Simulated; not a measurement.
# Sr2Ti2O6, r2SCAN +U: a self-consistent calculation at fixed positions

Program: an electronic-structure code (development build), plane waves with its own PAW datasets. The cell matches entry 1512124 of the Crystallography Open Database, at 0.977 times its volume per atom.

## Input

Lengths are in Å, energies in eV and positions fractional. Keys for the starting density, mixing and convergence are left out.

```yaml
crystal:
  lattice:
    - [3.86829669, 0.0, 3.86829669]
    - [0.0, 3.86829669, 0.0]
    - [3.86829669, 0.0, -3.86829669]
  atoms:
    - { symbol: Sr, position: [0.0, 0.5, 0.5] }
    - { symbol: Sr, position: [0.5, 0.5, 0.0] }
    - { symbol: Ti, position: [0.0, 0.0, 0.0] }
    - { symbol: Ti, position: [0.5, 0.0, 0.5] }
    - { symbol: O, position: [0.25, 0.0, 0.25] }
    - { symbol: O, position: [0.75, 0.0, 0.75] }
    - { symbol: O, position: [0.0, 0.5, 0.0] }
    - { symbol: O, position: [0.5, 0.5, 0.5] }
    - { symbol: O, position: [0.25, 0.0, 0.75] }
    - { symbol: O, position: [0.75, 0.0, 0.25] }
kpoints:
  mp_grid: { grid: [4, 5, 4], shift: [0.5, 0.5, 0.5] }
magnetization:
  spin_polarized: true
scf:
  occupations: { method: cold, width: 0.0978 }
hamiltonian:
  pseudopotentials: { kind: paw }
  xc: r2scan
  hubbard:
    projectors: all-electron-ortho-atomic
    sites: [{ species: Ti, l: d, u_eff: 4.84 }]
basis:
  ecutwfc: 500
```

## Result

- Free energy: -15541.2019 eV per cell, -1554.1202 eV per atom (its zero depends on the PAW datasets)
- Energy extrapolated to zero smearing: -15541.2019 eV per cell
- Valence electrons: 80
- k-points at the start of the run: 9
- Spin: collinear, with every site's spin moment under 0.01 μB

Electrons near each atom are the smooth valence density's integral over a sphere (radii in Å: Sr 1.40, Ti 1.40, O 0.95). The spheres may overlap, only waves up to 11 Å⁻¹ are summed, and the values aren't ionic charges.

| Atom | Electrons |
|---|---|
| Sr 1 | 8.08 |
| Sr 2 | 8.08 |
| Ti 3 | 12.09 |
| Ti 4 | 12.09 |
| O 5 | 5.83 |
| O 6 | 5.83 |
| O 7 | 5.83 |
| O 8 | 5.83 |
| O 9 | 5.83 |
| O 10 | 5.83 |

Long-wave Fourier components of the smooth valence density, as its integral over the cell times exp(-iG·r), in electrons:

| h k l | d, Å | Re | Im |
|---|---|---|---|
| 1 0 -1 | 3.868 | 15.1 | 0.00 |
| 0 1 0 | 3.868 | 15.1 | 0.00 |
| 1 0 1 | 3.868 | 15.1 | 0.00 |
| 0 0 2 | 2.735 | 12.7 | 0.00 |
| 1 1 1 | 2.735 | 12.7 | 0.00 |
| 1 1 -1 | 2.735 | 12.7 | 0.00 |
| 1 -1 1 | 2.735 | 12.7 | 0.00 |
| 1 -1 -1 | 2.735 | 12.7 | 0.00 |
| 2 0 0 | 2.735 | 12.7 | 0.00 |
| 0 1 2 | 2.233 | -16.4 | 0.00 |
| 0 1 -2 | 2.233 | -16.4 | 0.00 |
| 2 1 0 | 2.233 | -16.4 | 0.00 |
| 2 -1 0 | 2.233 | -16.4 | 0.00 |
| 2 0 -2 | 1.934 | 30.9 | 0.00 |

This state isn't known to be the ground state.
